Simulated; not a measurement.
# Ba2Sb2Li2, PBE: a self-consistent calculation at fixed positions

Program: an electronic-structure code (development build), plane waves with its own PAW datasets. The cell is strained, with displaced atoms. It was generated, and needn't be a real material.

## Input

Lengths are in Å, energies in eV and positions fractional. Keys for the starting density, mixing and convergence are left out.

```yaml
crystal:
  lattice:
    - [4.838111, -0.014001, -0.09522]
    - [-2.431181, 4.29756, 0.086513]
    - [-0.175231, 0.082666, 8.742683]
  atoms:
    - { symbol: Ba, position: [0.000562, 0.049778, 0.983857] }
    - { symbol: Ba, position: [0.010887, 0.015513, 0.497976] }
    - { symbol: Sb, position: [0.687613, 0.345631, 0.246727] }
    - { symbol: Sb, position: [0.351888, 0.685518, 0.759705] }
    - { symbol: Li, position: [0.347059, 0.644804, 0.248298] }
    - { symbol: Li, position: [0.664016, 0.2973, 0.75747] }
kpoints:
  mp_grid: { grid: [4, 4, 2], shift: [0.0, 0.0, 0.0] }
magnetization:
  spin_polarized: false
scf:
  occupations: { method: fermi_dirac }
  lower_state_search: "off"
hamiltonian:
  pseudopotentials: { kind: paw }
  xc: pbe
basis:
  ecutwfc: 420
```

## Result

- Free energy: -25282.7780 eV per cell, -4213.7963 eV per atom (its zero depends on the PAW datasets)
- Energy extrapolated to zero smearing: -25282.7748 eV per cell
- Valence electrons: 56
- k-points at the start of the run: 20
- Spin: not polarised

Electrons near each atom are the smooth valence density's integral over a sphere (radii in Å: Ba 1.40, Sb 1.40, Li 1.40). The spheres may overlap, only waves up to 11 Å⁻¹ are summed, and the values aren't ionic charges.

| Atom | Electrons |
|---|---|
| Ba 1 | 7.40 |
| Ba 2 | 7.37 |
| Sb 3 | 13.21 |
| Sb 4 | 13.25 |
| Li 5 | 2.67 |
| Li 6 | 2.70 |

Long-wave Fourier components of the smooth valence density, as the integral over the cell of the density times exp(-iG·r), in electrons:

| h k l | d, Å | Re | Im |
|---|---|---|---|
| 0 0 1 | 8.736 | 1.27 | 0.71 |
| 0 0 2 | 4.368 | -16.2 | 2.39 |
| 0 1 0 | 4.290 | -2.10 | -1.54 |
| 1 -1 0 | 4.222 | -3.27 | 2.62 |
| 1 0 0 | 4.203 | -2.52 | 1.08 |
| 0 1 1 | 3.879 | -15.7 | 2.27 |
| 1 -1 -1 | 3.868 | 14.2 | 1.59 |
| 1 0 -1 | 3.826 | -15.5 | 1.80 |
| 0 1 -1 | 3.823 | 14.2 | -3.60 |
| 1 0 1 | 3.750 | 14.2 | -1.68 |
| 1 -1 1 | 3.738 | -15.3 | 1.75 |
| 1 -1 -2 | 3.104 | 19.7 | 0.20 |
| 0 1 2 | 3.089 | 16.5 | -1.43 |
| 1 0 -2 | 3.068 | 16.9 | -1.68 |

This state isn't known to be the ground state.
